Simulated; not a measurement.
# Sb2Ho6Fe, PBE: a self-consistent calculation at fixed positions

Program: an electronic-structure code (development build), plane waves with its own PAW datasets. The cell is strained, with displaced atoms. It was generated, and needn't be a real material.

## Input

Lengths are in Å, energies in eV and positions fractional. Keys for the starting density, mixing and convergence are left out.

```yaml
crystal:
  lattice:
    - [8.143341, 0.035246, 0.081188]
    - [-4.041146, 7.122142, -0.086596]
    - [0.041573, -0.027199, 4.163654]
  atoms:
    - { symbol: Sb, position: [0.342637, 0.681735, 0.96295] }
    - { symbol: Sb, position: [0.679963, 0.365563, 0.960547] }
    - { symbol: Ho, position: [0.604117, 0.980398, 0.435252] }
    - { symbol: Ho, position: [0.397348, 0.389171, 0.49817] }
    - { symbol: Ho, position: [0.977671, 0.570838, 0.513176] }
    - { symbol: Fe, position: [0.992825, 0.985582, 0.486132] }
    - { symbol: Ho, position: [0.224624, 0.992998, 0.98469] }
    - { symbol: Ho, position: [0.786586, 0.78567, 0.022468] }
    - { symbol: Ho, position: [0.013496, 0.234812, 0.013574] }
kpoints:
  mp_grid: { grid: [3, 3, 4], shift: [0.5, 0.5, 0.0] }
magnetization:
  spin_polarized: false
scf:
  occupations: { method: fermi_dirac }
  lower_state_search: "off"
hamiltonian:
  pseudopotentials: { kind: paw }
  xc: pbe
basis:
  ecutwfc: 420
```

## Result

- Free energy: -85355.4430 eV per cell, -9483.9381 eV per atom (its zero depends on the PAW datasets)
- Energy extrapolated to zero smearing: -85353.4746 eV per cell
- Valence electrons: 172
- k-points at the start of the run: 19
- Spin: not polarised

Electrons near each atom are the smooth valence density's integral over a sphere (radii in Å: Sb 1.40, Ho 1.40, Fe 1.40). The spheres may overlap, only waves up to 11 Å⁻¹ are summed, and the values aren't ionic charges.

| Atom | Electrons |
|---|---|
| Sb 1 | 13.25 |
| Sb 2 | 13.29 |
| Ho 3 | 18.96 |
| Ho 4 | 18.93 |
| Ho 5 | 18.97 |
| Fe 6 | 15.72 |
| Ho 7 | 19.06 |
| Ho 8 | 19.15 |
| Ho 9 | 19.04 |

Long-wave Fourier components of the smooth valence density, as its integral over the cell times exp(-iG·r), in electrons:

| h k l | d, Å | Re | Im |
|---|---|---|---|
| 0 1 0 | 7.139 | 12.7 | 2.35 |
| 1 0 0 | 7.100 | 16.8 | 2.57 |
| 1 -1 0 | 7.046 | 16.9 | -0.10 |
| 0 0 1 | 4.163 | 9.51 | -3.21 |
| 1 1 0 | 4.125 | -1.86 | 0.83 |
| 1 -2 0 | 4.093 | 10.4 | 13.3 |
| 2 -1 0 | 4.071 | 4.78 | -8.71 |
| 1 -1 1 | 3.622 | 13.0 | -3.49 |
| 0 1 -1 | 3.617 | 7.39 | 12.2 |
| 1 0 1 | 3.608 | 13.3 | -1.83 |
| 0 1 1 | 3.576 | 8.67 | -7.62 |
| 1 0 -1 | 3.574 | 0.27 | -4.07 |
| 0 2 0 | 3.570 | 17.9 | 16.5 |
| 2 0 0 | 3.550 | 11.6 | 6.17 |

This state isn't known to be the ground state.
